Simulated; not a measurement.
# CAlH5, a composed functional: a self-consistent calculation at fixed positions

Program: an electronic-structure code (development build), plane waves with its own PAW datasets. The system is an isolated atom, molecule or cluster in a periodic box.

## Input

Lengths are in Å, energies in eV and positions fractional. Keys for the starting density, mixing and convergence are left out.

```yaml
crystal:
  lattice:
    - [13.745456, 0.0, 0.0]
    - [0.0, 12.033794, 0.0]
    - [0.0, 0.0, 13.143395]
  atoms:
    - { symbol: C, position: [0.417136798, 0.503464469, 0.52257483] }
    - { symbol: Al, position: [0.552052882, 0.49746265, 0.489990743] }
    - { symbol: H, position: [0.384227758, 0.571498267, 0.491806198] }
    - { symbol: H, position: [0.404214219, 0.508631162, 0.607673542] }
    - { symbol: H, position: [0.375142275, 0.428501733, 0.502447591] }
    - { symbol: H, position: [0.624857725, 0.435984631, 0.552467347] }
    - { symbol: H, position: [0.590996798, 0.555307924, 0.392326458] }
kpoints:
  mp_grid: { grid: [1, 1, 1], shift: [0.0, 0.0, 0.0] }
magnetization:
  spin_polarized: false
scf:
  occupations: { method: fermi_dirac, width: 0.0718 }
  lower_state_search: "off"
hamiltonian:
  pseudopotentials: { kind: paw }
  xc: { exchange: { rpw86: 0.14, rpbe: 0.86 }, correlation: lyp }
basis:
  ecutwfc: 420
```

## Result

- Free energy: -874.9805 eV per cell, -124.9972 eV per atom (its zero depends on the PAW datasets)
- Energy extrapolated to zero smearing: -874.9805 eV per cell
- Valence electrons: 12
- k-points at the start of the run: 1
- Spin: not polarised

Electrons near each atom are the smooth valence density's integral over a sphere (radii in Å: C 1.06, Al 1.40, H 0.66). The spheres may overlap, only waves up to 11 Å⁻¹ are summed, and the values aren't ionic charges.

| Atom | Electrons |
|---|---|
| C 1 | 4.52 |
| Al 2 | 2.59 |
| H 3 | 0.97 |
| H 4 | 0.82 |
| H 5 | 0.85 |
| H 6 | 0.74 |
| H 7 | 0.71 |

Long-wave Fourier components of the smooth valence density, as its integral over the cell times exp(-iG·r), in electrons:

| h k l | d, Å | Re | Im |
|---|---|---|---|
| 1 0 0 | 13.745 | -9.70 | -1.67 |
| 0 0 1 | 13.143 | -11.0 | 0.64 |
| 0 1 0 | 12.034 | -11.2 | 0.04 |
| 1 0 1 | 9.499 | 9.64 | 1.24 |
| 1 0 -1 | 9.499 | 8.10 | 2.18 |
| 1 1 0 | 9.054 | 9.23 | 1.52 |
| 1 -1 0 | 9.054 | 8.85 | 1.75 |
| 0 1 1 | 8.876 | 10.6 | -0.60 |
| 0 1 -1 | 8.876 | 9.78 | 0.67 |
| 1 1 1 | 7.456 | -9.54 | -0.89 |
| 1 1 -1 | 7.456 | -7.40 | -2.36 |
| 1 -1 1 | 7.456 | -8.47 | -1.49 |
| 1 -1 -1 | 7.456 | -7.66 | -1.93 |
| 2 0 0 | 6.873 | 4.23 | 2.67 |

This state isn't known to be the ground state.
